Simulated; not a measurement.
# RuLa2In8, PBE: a self-consistent calculation at fixed positions

Program: an electronic-structure code (development build), plane waves with its own PAW datasets. The cell is a known structure type with other elements put in, then strained and with its atoms displaced. It was generated, and needn't be a real material.

## Input

Lengths are in Å, energies in eV and positions fractional. Keys for the starting density, mixing and convergence are left out.

```yaml
crystal:
  lattice:
    - [4.796136, -0.06178, -0.019489]
    - [-0.06178, 4.578845, 0.056217]
    - [-0.051208, 0.147709, 12.314855]
  atoms:
    - { symbol: Ru, position: [0.014253, 0.983457, 0.997598] }
    - { symbol: La, position: [0.991686, 0.966234, 0.311509] }
    - { symbol: La, position: [0.016467, 0.009189, 0.699498] }
    - { symbol: In, position: [0.524899, 0.002153, 0.49453] }
    - { symbol: In, position: [0.96009, 0.553652, 0.503179] }
    - { symbol: In, position: [0.483712, 0.009828, 0.110579] }
    - { symbol: In, position: [0.000725, 0.511012, 0.103885] }
    - { symbol: In, position: [0.519638, 0.990496, 0.879818] }
    - { symbol: In, position: [0.999337, 0.505857, 0.878413] }
    - { symbol: In, position: [0.496761, 0.500895, 0.309285] }
    - { symbol: In, position: [0.524339, 0.503275, 0.707235] }
kpoints:
  mp_grid: { grid: [4, 4, 2], shift: [0.0, 0.5, 0.5] }
magnetization:
  spin_polarized: false
scf:
  occupations: { method: fermi_dirac, width: 0.1496 }
  lower_state_search: "off"
hamiltonian:
  pseudopotentials: { kind: paw }
  xc: pbe
basis:
  ecutwfc: 420
```

## Result

- Free energy: -63164.9812 eV per cell, -5742.2710 eV per atom (its zero depends on the PAW datasets)
- Energy extrapolated to zero smearing: -63164.7988 eV per cell
- Valence electrons: 142
- k-points at the start of the run: 16
- Spin: not polarised

Electrons near each atom are the smooth valence density's integral over a sphere (radii in Å: Ru 1.40, La 1.40, In 1.40). The spheres may overlap, only waves up to 11 Å⁻¹ are summed, and the values aren't ionic charges.

| Atom | Electrons |
|---|---|
| Ru 1 | 15.28 |
| La 2 | 8.30 |
| La 3 | 8.31 |
| In 4 | 11.47 |
| In 5 | 11.51 |
| In 6 | 11.52 |
| In 7 | 11.62 |
| In 8 | 11.56 |
| In 9 | 11.64 |
| In 10 | 11.48 |
| In 11 | 11.50 |

Long-wave Fourier components of the smooth valence density, as its integral over the cell times exp(-iG·r), in electrons:

| h k l | d, Å | Re | Im |
|---|---|---|---|
| 0 0 1 | 12.312 | 13.2 | 2.33 |
| 0 0 2 | 6.156 | 11.9 | 4.05 |
| 1 0 0 | 4.795 | 6.91 | 4.14 |
| 0 1 0 | 4.577 | 6.84 | 6.88 |
| 1 0 -1 | 4.480 | 17.0 | -6.34 |
| 1 0 1 | 4.456 | 12.6 | -4.20 |
| 0 1 1 | 4.324 | 14.2 | -2.25 |
| 0 1 -1 | 4.256 | 12.6 | -0.75 |
| 0 0 3 | 4.104 | -1.21 | -6.02 |
| 1 0 -2 | 3.797 | 19.6 | 3.02 |
| 1 0 2 | 3.769 | 16.1 | 0.32 |
| 0 1 2 | 3.716 | 15.7 | 3.51 |
| 0 1 -2 | 3.631 | 18.8 | 3.21 |
| 1 -1 0 | 3.355 | -11.6 | -8.04 |

This state isn't known to be the ground state.
